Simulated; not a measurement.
# Ba2I2F2, PBE: a self-consistent calculation at fixed positions

Program: an electronic-structure code (development build), plane waves with its own PAW datasets. The cell matches entry 9011175 of the Crystallography Open Database, at 1.012 times its volume per atom.

## Input

Lengths are in Å, energies in eV and positions fractional. Keys for the starting density, mixing and convergence are left out.

```yaml
crystal:
  lattice:
    - [4.672192, 0.0, 0.0]
    - [0.0, 4.672192, 0.0]
    - [0.0, 0.0, 7.993122]
  atoms:
    - { symbol: Ba, position: [0.25, 0.25, 0.1704] }
    - { symbol: Ba, position: [0.75, 0.75, 0.8296] }
    - { symbol: I, position: [0.25, 0.25, 0.6522] }
    - { symbol: I, position: [0.75, 0.75, 0.3478] }
    - { symbol: F, position: [0.75, 0.25, 0.0] }
    - { symbol: F, position: [0.25, 0.75, 0.0] }
kpoints:
  mp_grid: { grid: [4, 4, 3], shift: [0.5, 0.5, 0.0] }
magnetization:
  spin_polarized: false
scf:
  occupations: { method: gaussian, width: 0.0112 }
  lower_state_search: "off"
hamiltonian:
  pseudopotentials: { kind: paw }
  xc: pbe
basis:
  ecutwfc: 420
```

## Result

- Free energy: -28553.4530 eV per cell, -4758.9088 eV per atom (its zero depends on the PAW datasets)
- Energy extrapolated to zero smearing: -28553.4530 eV per cell
- Valence electrons: 68
- k-points at the start of the run: 6
- Spin: not polarised

Electrons near each atom are the smooth valence density's integral over a sphere (radii in Å: Ba 1.40, I 1.40, F 0.96). The spheres may overlap, only waves up to 11 Å⁻¹ are summed, and the values aren't ionic charges.

| Atom | Electrons |
|---|---|
| Ba 1 | 7.33 |
| Ba 2 | 7.33 |
| I 3 | 15.15 |
| I 4 | 15.15 |
| F 5 | 6.69 |
| F 6 | 6.69 |

Long-wave Fourier components of the smooth valence density, as its integral over the cell times exp(-iG·r), in electrons:

| h k l | d, Å | Re | Im |
|---|---|---|---|
| 0 0 1 | 7.993 | 3.48 | 0.00 |
| 0 1 1 | 4.034 | 11.4 | 0.00 |
| 0 1 -1 | 4.034 | -11.4 | 0.00 |
| 1 0 1 | 4.034 | 11.4 | 0.00 |
| 1 0 -1 | 4.034 | -11.4 | 0.00 |
| 0 0 2 | 3.997 | -1.58 | 0.00 |
| 1 1 0 | 3.304 | -18.4 | 0.00 |
| 1 -1 0 | 3.304 | 18.4 | 0.00 |
| 1 1 1 | 3.053 | 19.6 | 0.00 |
| 1 1 -1 | 3.053 | 19.6 | 0.00 |
| 1 -1 1 | 3.053 | -19.6 | 0.00 |
| 1 -1 -1 | 3.053 | -19.6 | 0.00 |
| 0 1 2 | 3.037 | -25.2 | 0.00 |
| 0 1 -2 | 3.037 | 25.2 | 0.00 |

This state isn't known to be the ground state.
